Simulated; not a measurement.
# Yb2Ho2Se6, PBE +U: a self-consistent calculation at fixed positions

Program: an electronic-structure code (development build), plane waves with its own PAW datasets. The cell is a known structure type with other elements put in, at an estimated volume. It was generated, and needn't be a real material.

## Input

Lengths are in Å, energies in eV and positions fractional. Keys for the starting density, mixing and convergence are left out.

```yaml
crystal:
  lattice:
    - [3.96808445, 0.0, 0.0]
    - [1.98404223, -6.43778471, 0.0]
    - [0.0, 0.0, -9.77358282]
  atoms:
    - { symbol: Yb, position: [0.74823, 0.50354, 0.75] }
    - { symbol: Yb, position: [0.25177, 0.49646, 0.25] }
    - { symbol: Ho, position: [0.0, 0.0, 0.0] }
    - { symbol: Ho, position: [0.0, 0.0, 0.5] }
    - { symbol: Se, position: [0.35622, 0.28756, 0.93766] }
    - { symbol: Se, position: [0.64378, 0.71244, 0.43766] }
    - { symbol: Se, position: [0.64378, 0.71244, 0.06234] }
    - { symbol: Se, position: [0.35622, 0.28756, 0.56234] }
    - { symbol: Se, position: [0.08646, 0.82708, 0.75] }
    - { symbol: Se, position: [0.91354, 0.17292, 0.25] }
kpoints:
  mp_grid: { grid: [5, 3, 2], shift: [0.0, 0.0, 0.0] }
magnetization:
  spin_polarized: true
scf:
  occupations: { method: fermi_dirac }
hamiltonian:
  pseudopotentials: { kind: paw }
  xc: pbe
  hubbard:
    projectors: all-electron-ortho-atomic
    sites:
      - { species: Ho, l: f, u: 5.48, j: 0.69 }
      - { species: Yb, l: f, u: 4.68, j: 0.96 }
basis:
  ecutwfc: 420
```

## Result

- Free energy: -83058.9575 eV per cell, -8305.8957 eV per atom (its zero depends on the PAW datasets)
- Energy extrapolated to zero smearing: -83058.8300 eV per cell
- Valence electrons: 186
- k-points at the start of the run: 16
- Spin: collinear
- Total spin moment of the cell: about 7.0 μB

Electrons near each atom are the smooth valence density's integral over a sphere (radii in Å: Yb 1.40, Ho 1.40, Se 1.40). The spheres may overlap, only waves up to 11 Å⁻¹ are summed, and the values aren't ionic charges. The spin moments are the program's own, from other spheres that don't overlap.

| Atom | Electrons | Spin moment, μB |
|---|---|---|
| Yb 1 | 21.92 | -0.40 |
| Yb 2 | 21.92 | -0.40 |
| Ho 3 | 18.85 | 3.98 |
| Ho 4 | 18.85 | 3.98 |
| Se 5 | 15.10 | -0.04 |
| Se 6 | 15.10 | -0.04 |
| Se 7 | 15.10 | -0.04 |
| Se 8 | 15.10 | -0.04 |
| Se 9 | 15.20 | -0.04 |
| Se 10 | 15.20 | -0.04 |

Long-wave Fourier components of the smooth valence density, as its integral over the cell times exp(-iG·r), in electrons:

| h k l | d, Å | Re | Im |
|---|---|---|---|
| 0 1 0 | 6.438 | -6.09 | 0.00 |
| 0 1 1 | 5.376 | -4.99 | 0.00 |
| 0 1 -1 | 5.376 | 4.99 | 0.00 |
| 0 0 2 | 4.887 | 5.21 | 0.00 |
| 0 1 2 | 3.892 | 48.3 | 0.00 |
| 0 1 -2 | 3.892 | 48.3 | 0.00 |
| 1 0 0 | 3.792 | 20.7 | 0.00 |
| 1 1 0 | 3.792 | 20.7 | 0.00 |
| 1 0 1 | 3.535 | -8.78 | 0.00 |
| 1 0 -1 | 3.535 | 8.78 | 0.00 |
| 1 1 1 | 3.535 | 8.78 | 0.00 |
| 1 1 -1 | 3.535 | -8.78 | 0.00 |
| 0 2 0 | 3.219 | 8.50 | 0.00 |
| 0 2 1 | 3.057 | -24.4 | 0.00 |

This state isn't known to be the ground state. An open f shell has many self-consistent states, and a run often ends in a higher one.
